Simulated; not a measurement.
# Rh4Gd2, PBE: a self-consistent calculation at fixed positions

Program: an electronic-structure code (development build), plane waves with its own PAW datasets. The cell is a known structure type with other elements put in, at an estimated volume. It was generated, and needn't be a real material.

## Input

Lengths are in Å, energies in eV and positions fractional. Keys for the starting density, mixing and convergence are left out.

```yaml
crystal:
  lattice:
    - [0.0, 3.821948, 3.821948]
    - [3.821948, 0.0, 3.821948]
    - [3.821948, 3.821948, 0.0]
  atoms:
    - { symbol: Rh, position: [0.625, 0.625, 0.625] }
    - { symbol: Rh, position: [0.125, 0.625, 0.625] }
    - { symbol: Rh, position: [0.625, 0.625, 0.125] }
    - { symbol: Rh, position: [0.625, 0.125, 0.625] }
    - { symbol: Gd, position: [0.0, 0.0, 0.0] }
    - { symbol: Gd, position: [0.25, 0.25, 0.25] }
kpoints:
  mp_grid: { grid: [4, 4, 4], shift: [0.0, 0.0, 0.0] }
magnetization:
  spin_polarized: false
scf:
  occupations: { method: cold, width: 0.0601 }
  lower_state_search: "off"
hamiltonian:
  pseudopotentials: { kind: paw }
  xc: pbe
basis:
  ecutwfc: 420
```

## Result

- Free energy: -44264.9120 eV per cell, -7377.4853 eV per atom (its zero depends on the PAW datasets)
- Energy extrapolated to zero smearing: -44264.9138 eV per cell
- Valence electrons: 104
- k-points at the start of the run: 8
- Spin: not polarised

Electrons near each atom are the smooth valence density's integral over a sphere (radii in Å: Rh 1.40, Gd 1.40). The spheres may overlap, only waves up to 11 Å⁻¹ are summed, and the values aren't ionic charges.

| Atom | Electrons |
|---|---|
| Rh 1 | 16.27 |
| Rh 2 | 16.27 |
| Rh 3 | 16.27 |
| Rh 4 | 16.27 |
| Gd 5 | 15.90 |
| Gd 6 | 15.90 |

Long-wave Fourier components of the smooth valence density, as its integral over the cell times exp(-iG·r), in electrons:

| h k l | d, Å | Re | Im |
|---|---|---|---|
| 0 0 1 | 4.413 | -5.63 | 5.63 |
| 0 1 0 | 4.413 | -5.63 | 5.63 |
| 1 0 0 | 4.413 | -5.63 | 5.63 |
| 1 1 1 | 4.413 | -5.63 | -5.63 |
| 0 1 -1 | 2.703 | 19.0 | 0.00 |
| 1 0 -1 | 2.703 | 19.0 | 0.00 |
| 1 1 2 | 2.703 | 19.0 | 0.00 |
| 1 -1 0 | 2.703 | 19.0 | 0.00 |
| 1 2 1 | 2.703 | 19.0 | 0.00 |
| 2 1 1 | 2.703 | 19.0 | 0.00 |
| 1 1 -1 | 2.305 | 19.5 | -19.5 |
| 1 2 0 | 2.305 | 19.5 | 19.5 |
| 2 1 0 | 2.305 | 19.5 | 19.5 |
| 2 2 1 | 2.305 | 19.5 | -19.5 |

A later search on this cell and these settings reached a state 16 meV per atom lower, so the state above isn't the ground state.
